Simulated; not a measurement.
# Mo4Ce2Ni2, r2SCAN with spin-orbit coupling: a self-consistent calculation at fixed positions

Program: an electronic-structure code (development build), plane waves with its own PAW datasets. The cell is a known structure type with other elements put in, at an estimated volume. It was generated, and needn't be a real material.

## Input

Lengths are in Å, energies in eV and positions fractional. Keys for the starting density, mixing and convergence are left out.

```yaml
crystal:
  lattice:
    - [4.173106, 0.0, 0.0]
    - [2.086553, -8.246689, 0.0]
    - [0.0, 0.0, -4.13501]
  atoms:
    - { symbol: Mo, position: [0.4572, 0.0856, 0.75] }
    - { symbol: Mo, position: [0.5428, 0.9144, 0.25] }
    - { symbol: Ce, position: [0.1087, 0.7826, 0.75] }
    - { symbol: Ce, position: [0.8913, 0.2174, 0.25] }
    - { symbol: Mo, position: [0.7483, 0.5034, 0.75] }
    - { symbol: Mo, position: [0.2517, 0.4966, 0.25] }
    - { symbol: Ni, position: [0.3179, 0.3642, 0.75] }
    - { symbol: Ni, position: [0.6821, 0.6358, 0.25] }
kpoints:
  mp_grid: { grid: [5, 3, 4], shift: [0.5, 0.5, 0.5] }
magnetization:
  noncollinear: true
  spin_orbit: true
scf:
  occupations: { method: fermi_dirac }
hamiltonian:
  pseudopotentials: { kind: paw_fr }
  xc: r2scan
basis:
  ecutwfc: 500
```

## Result

- Free energy: -44681.3483 eV per cell, -5585.1685 eV per atom (its zero depends on the PAW datasets)
- Energy extrapolated to zero smearing: -44681.1340 eV per cell
- Valence electrons: 116
- k-points at the start of the run: 16
- Spin: spinor wavefunctions, with every site's spin moment under 0.01 μB

Electrons near each atom are the smooth valence density's integral over a sphere (radii in Å: Mo 1.40, Ce 1.40, Ni 1.38). The spheres may overlap, only waves up to 11 Å⁻¹ are summed, and the values aren't ionic charges.

| Atom | Electrons |
|---|---|
| Mo 1 | 12.92 |
| Mo 2 | 12.92 |
| Ce 3 | 9.43 |
| Ce 4 | 9.43 |
| Mo 5 | 12.99 |
| Mo 6 | 12.99 |
| Ni 7 | 18.57 |
| Ni 8 | 18.57 |

Long-wave Fourier components of the smooth valence density, as its integral over the cell times exp(-iG·r), in electrons:

| h k l | d, Å | Re | Im |
|---|---|---|---|
| 0 1 0 | 8.247 | -22.1 | 0.00 |
| 0 2 0 | 4.123 | 12.8 | 0.00 |
| 1 0 0 | 4.046 | -21.4 | 0.00 |
| 1 1 0 | 4.046 | -21.4 | 0.00 |
| 0 1 1 | 3.696 | 19.5 | 0.00 |
| 0 1 -1 | 3.696 | -19.5 | 0.00 |
| 1 2 0 | 3.324 | 11.2 | 0.00 |
| 1 -1 0 | 3.324 | 11.2 | 0.00 |
| 0 2 1 | 2.920 | -16.2 | 0.00 |
| 0 2 -1 | 2.920 | 16.2 | 0.00 |
| 1 0 1 | 2.892 | 18.8 | 0.00 |
| 1 0 -1 | 2.892 | -18.8 | 0.00 |
| 1 1 1 | 2.892 | -18.8 | 0.00 |
| 1 1 -1 | 2.892 | 18.8 | 0.00 |

This state isn't known to be the ground state. An open f shell has many self-consistent states, and a run often ends in a higher one.
